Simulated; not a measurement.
# Te12Si4K12, PBE: a self-consistent calculation at fixed positions

Program: an electronic-structure code (development build), plane waves with its own PAW datasets. The cell is a slab in vacuum. It was generated, and needn't be a real material.

## Input

Lengths are in Å, energies in eV and positions fractional. Keys for the starting density, mixing and convergence are left out.

```yaml
crystal:
  lattice:
    - [8.566764, 0.0, 0.0]
    - [-2.863877, 8.059897, 0.0]
    - [0.0, 0.0, 32.01595226]
  atoms:
    - { symbol: Te, position: [0.914674, 0.946583, 0.42556761] }
    - { symbol: Te, position: [0.385946, 0.366739, 0.68332544] }
    - { symbol: Te, position: [0.510254, 0.5707, 0.35396072] }
    - { symbol: Te, position: [0.993836, 0.017047, 0.6177366] }
    - { symbol: Si, position: [0.223226, 0.245891, 0.43262925] }
    - { symbol: Si, position: [0.627455, 0.650323, 0.68936321] }
    - { symbol: Si, position: [0.291013, 0.30161, 0.36762061] }
    - { symbol: Si, position: [0.715808, 0.734094, 0.61436694] }
    - { symbol: K, position: [0.734244, 0.266168, 0.4079192] }
    - { symbol: K, position: [0.159113, 0.681339, 0.65011275] }
    - { symbol: K, position: [0.247473, 0.735304, 0.40113287] }
    - { symbol: K, position: [0.667345, 0.184215, 0.65488093] }
    - { symbol: K, position: [0.898879, 0.896971, 0.31074524] }
    - { symbol: K, position: [0.305074, 0.312659, 0.56555357] }
    - { symbol: K, position: [0.587007, 0.587488, 0.48305351] }
    - { symbol: K, position: [0.013528, 0.01229, 0.73450735] }
    - { symbol: K, position: [0.372694, 0.696547, 0.26549265] }
    - { symbol: K, position: [0.79597, 0.133421, 0.53098787] }
    - { symbol: K, position: [0.729828, 0.408401, 0.26889947] }
    - { symbol: K, position: [0.151634, 0.837927, 0.52292891] }
    - { symbol: Te, position: [0.398713, 0.125505, 0.47177354] }
    - { symbol: Te, position: [0.85025, 0.535127, 0.72500208] }
    - { symbol: Te, position: [0.378698, 0.10331, 0.31438186] }
    - { symbol: Te, position: [0.802593, 0.504578, 0.58194529] }
    - { symbol: Te, position: [0.09967, 0.390161, 0.31971886] }
    - { symbol: Te, position: [0.52517, 0.816822, 0.58598463] }
    - { symbol: Te, position: [0.113002, 0.432012, 0.46719193] }
    - { symbol: Te, position: [0.557074, 0.87154, 0.72459102] }
kpoints:
  mp_grid: { grid: [3, 3, 1], shift: [0.0, 0.5, 0.0] }
magnetization:
  spin_polarized: false
scf:
  occupations: { method: cold, width: 0.0249 }
  lower_state_search: "off"
hamiltonian:
  pseudopotentials: { kind: paw }
  xc: pbe
efield:
  axis: 3
  dipole_correction: true
basis:
  ecutwfc: 420
```

## Result

- Free energy: -104771.7008 eV per cell, -3741.8465 eV per atom (its zero depends on the PAW datasets)
- Energy extrapolated to zero smearing: -104771.6994 eV per cell
- Valence electrons: 316
- k-points at the start of the run: 5
- Spin: not polarised

Electrons near each atom are the smooth valence density's integral over a sphere (radii in Å: Te 1.40, Si 1.40, K 1.40). The spheres may overlap, only waves up to 11 Å⁻¹ are summed, and the values aren't ionic charges.

| Atom | Electrons |
|---|---|
| Te 1 | 14.04 |
| Te 2 | 14.08 |
| Te 3 | 14.20 |
| Te 4 | 14.10 |
| Si 5 | 3.57 |
| Si 6 | 3.23 |
| Si 7 | 3.49 |
| Si 8 | 3.54 |
| K 9 | 7.81 |
| K 10 | 7.81 |
| K 11 | 7.83 |
| K 12 | 7.84 |
| K 13 | 7.79 |
| K 14 | 7.81 |
| K 15 | 7.79 |
| K 16 | 7.78 |
| K 17 | 7.82 |
| K 18 | 7.82 |
| K 19 | 7.80 |
| K 20 | 7.83 |
| Te 21 | 14.24 |
| Te 22 | 14.05 |
| Te 23 | 14.09 |
| Te 24 | 14.16 |
| Te 25 | 14.16 |
| Te 26 | 14.38 |
| Te 27 | 14.25 |
| Te 28 | 14.16 |

Long-wave Fourier components of the smooth valence density, as the integral over the cell of the density times exp(-iG·r), in electrons:

| h k l | d, Å | Re | Im |
|---|---|---|---|
| 0 0 1 | 32.016 | -196 | 12.6 |
| 0 0 2 | 16.008 | -10.7 | -3.48 |
| 0 0 3 | 10.672 | 70.8 | -8.74 |
| 1 0 0 | 8.072 | -11.2 | -1.01 |
| 0 1 0 | 8.060 | -10.5 | -3.97 |
| 0 0 4 | 8.004 | 3.46 | 1.53 |
| 1 0 1 | 7.827 | -29.9 | 8.01 |
| 1 0 -1 | 7.827 | 33.4 | 4.56 |
| 0 1 1 | 7.816 | -17.2 | 17.4 |
| 0 1 -1 | 7.816 | 19.7 | -0.39 |
| 1 0 2 | 7.208 | 40.6 | -6.85 |
| 1 0 -2 | 7.208 | -13.9 | -11.7 |
| 0 1 2 | 7.199 | 29.2 | -15.1 |
| 0 1 -2 | 7.199 | -2.82 | -6.03 |

This state isn't known to be the ground state.
